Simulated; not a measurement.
# Re2Sn2Ba3, HSE06: a self-consistent calculation at fixed positions

Program: an electronic-structure code (development build), plane waves with its own PAW datasets. The cell is a known structure type with other elements put in, then strained and with its atoms displaced. It was generated, and needn't be a real material.

## Input

Lengths are in Å, energies in eV and positions fractional. Keys for the starting density, mixing and convergence are left out.

```yaml
crystal:
  lattice:
    - [-0.087347, -0.057985, 5.368839]
    - [4.584949, -0.24676, -0.076725]
    - [1.781985, 9.860221, -2.837167]
  atoms:
    - { symbol: Re, position: [0.436261, 0.071565, 0.871408] }
    - { symbol: Re, position: [0.56563, 0.944469, 0.100607] }
    - { symbol: Sn, position: [0.393989, 0.63144, 0.728813] }
    - { symbol: Sn, position: [0.64794, 0.331495, 0.283326] }
    - { symbol: Ba, position: [0.017531, 0.520654, 0.995144] }
    - { symbol: Ba, position: [0.13899, 0.807101, 0.374032] }
    - { symbol: Ba, position: [0.800651, 0.183904, 0.628561] }
kpoints:
  mp_grid: { grid: [3, 3, 1], shift: [0, 0, 0] }
magnetization:
  spin_polarized: false
scf:
  occupations: { method: fermi_dirac }
hamiltonian:
  pseudopotentials: { kind: paw }
  xc: hse06
basis:
  ecutwfc: 420
```

## Result

The hybrid ran on the mesh above. Its free energy and density were then corrected to a 4×4×2 mesh, by adding the change that a PBE run showed between the two meshes.

- Free energy: -51656.0930 eV per cell, -7379.4419 eV per atom (its zero depends on the PAW datasets)
- Valence electrons: 88
- k-points at the start of the run: 5
- Spin: not polarised

Electrons near each atom are the smooth valence density's integral over a sphere (radii in Å: Re 1.40, Sn 1.40, Ba 1.40). The spheres may overlap, only waves up to 11 Å⁻¹ are summed, and the values aren't ionic charges.

| Atom | Electrons |
|---|---|
| Re 1 | 13.71 |
| Re 2 | 13.62 |
| Sn 3 | 12.43 |
| Sn 4 | 12.33 |
| Ba 5 | 7.34 |
| Ba 6 | 7.36 |
| Ba 7 | 7.36 |

Long-wave Fourier components of the smooth valence density, as its integral over the cell times exp(-iG·r), in electrons:

| h k l | d, Å | Re | Im |
|---|---|---|---|
| 0 0 1 | 9.908 | 13.3 | 2.41 |
| 1 0 -1 | 5.212 | -26.1 | 3.27 |
| 1 0 0 | 5.146 | -25.2 | 2.72 |
| 0 0 2 | 4.954 | -12.0 | 2.62 |
| 0 1 0 | 4.556 | 6.95 | -1.71 |
| 0 1 1 | 4.343 | 5.27 | 0.29 |
| 1 0 -2 | 4.217 | 3.69 | -1.93 |
| 1 0 1 | 4.114 | 2.76 | -5.94 |
| 0 1 -1 | 3.963 | 12.6 | 1.97 |
| 0 1 2 | 3.575 | 12.3 | 2.07 |
| 1 -1 -1 | 3.537 | 3.51 | -1.58 |
| 1 1 0 | 3.417 | 3.66 | 3.56 |
| 1 -1 0 | 3.406 | -25.3 | -0.70 |
| 1 1 -1 | 3.333 | -29.2 | 1.55 |

This state isn't known to be the ground state.
